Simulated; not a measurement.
# Al2HgS4, PBE0: a self-consistent calculation at fixed positions

Program: an electronic-structure code (development build), plane waves with its own PAW datasets. The cell is strained, with displaced atoms. It was generated, and needn't be a real material.

## Input

Lengths are in Å, energies in eV and positions fractional. Keys for the starting density, mixing and convergence are left out.

```yaml
crystal:
  lattice:
    - [-0.102167, 5.485273, -0.065743]
    - [5.434913, -0.102167, -0.114554]
    - [2.773454, 2.753007, -5.327479]
  atoms:
    - { symbol: Al, position: [0.502819, 0.569853, 0.97474] }
    - { symbol: Hg, position: [0.993048, 0.025561, 0.0012] }
    - { symbol: Al, position: [0.763473, 0.294414, 0.495008] }
    - { symbol: S, position: [0.433235, 0.404325, 0.707344] }
    - { symbol: S, position: [0.588986, 0.138956, 0.281456] }
    - { symbol: S, position: [0.916606, 0.825887, 0.70418] }
    - { symbol: S, position: [0.148132, 0.616253, 0.319078] }
kpoints:
  mp_grid: { grid: [2, 2, 2], shift: [0, 0, 0] }
magnetization:
  spin_polarized: false
scf:
  occupations: { method: fermi_dirac }
hamiltonian:
  pseudopotentials: { kind: paw }
  xc: pbe0
basis:
  ecutwfc: 420
```

## Result

The hybrid ran on the mesh above. Its free energy and density were then corrected to a 4×4×4 mesh, by adding the change that a PBE run showed between the two meshes.

- Free energy: -18505.4241 eV per cell, -2643.6320 eV per atom (its zero depends on the PAW datasets)
- Valence electrons: 50
- k-points at the start of the run: 8
- Spin: not polarised

Electrons near each atom are the smooth valence density's integral over a sphere (radii in Å: Al 1.40, Hg 1.40, S 1.32). The spheres may overlap, only waves up to 11 Å⁻¹ are summed, and the values aren't ionic charges.

| Atom | Electrons |
|---|---|
| Al 1 | 2.18 |
| Hg 2 | 18.52 |
| Al 3 | 2.47 |
| S 4 | 5.52 |
| S 5 | 5.31 |
| S 6 | 5.35 |
| S 7 | 5.37 |

Long-wave Fourier components of the smooth valence density, as its integral over the cell times exp(-iG·r), in electrons:

| h k l | d, Å | Re | Im |
|---|---|---|---|
| 0 0 1 | 5.233 | 11.3 | 0.21 |
| 1 0 1 | 4.906 | 13.2 | 0.94 |
| 0 1 1 | 4.904 | 14.3 | -3.34 |
| 1 0 0 | 4.807 | 13.7 | 1.48 |
| 0 1 0 | 4.738 | 12.3 | -2.38 |
| 1 -1 0 | 3.933 | 14.1 | 0.03 |
| 1 1 1 | 3.785 | 14.3 | -4.01 |
| 1 -1 -1 | 3.163 | 12.3 | -7.12 |
| 1 1 2 | 3.137 | 12.4 | -11.7 |
| 1 -1 1 | 3.125 | 15.5 | 13.6 |
| 1 1 0 | 3.001 | 14.3 | 8.34 |
| 0 1 2 | 2.993 | 12.3 | -2.85 |
| 1 0 2 | 2.977 | 14.3 | 0.91 |
| 1 0 -1 | 2.910 | 12.5 | 0.43 |

This state isn't known to be the ground state.
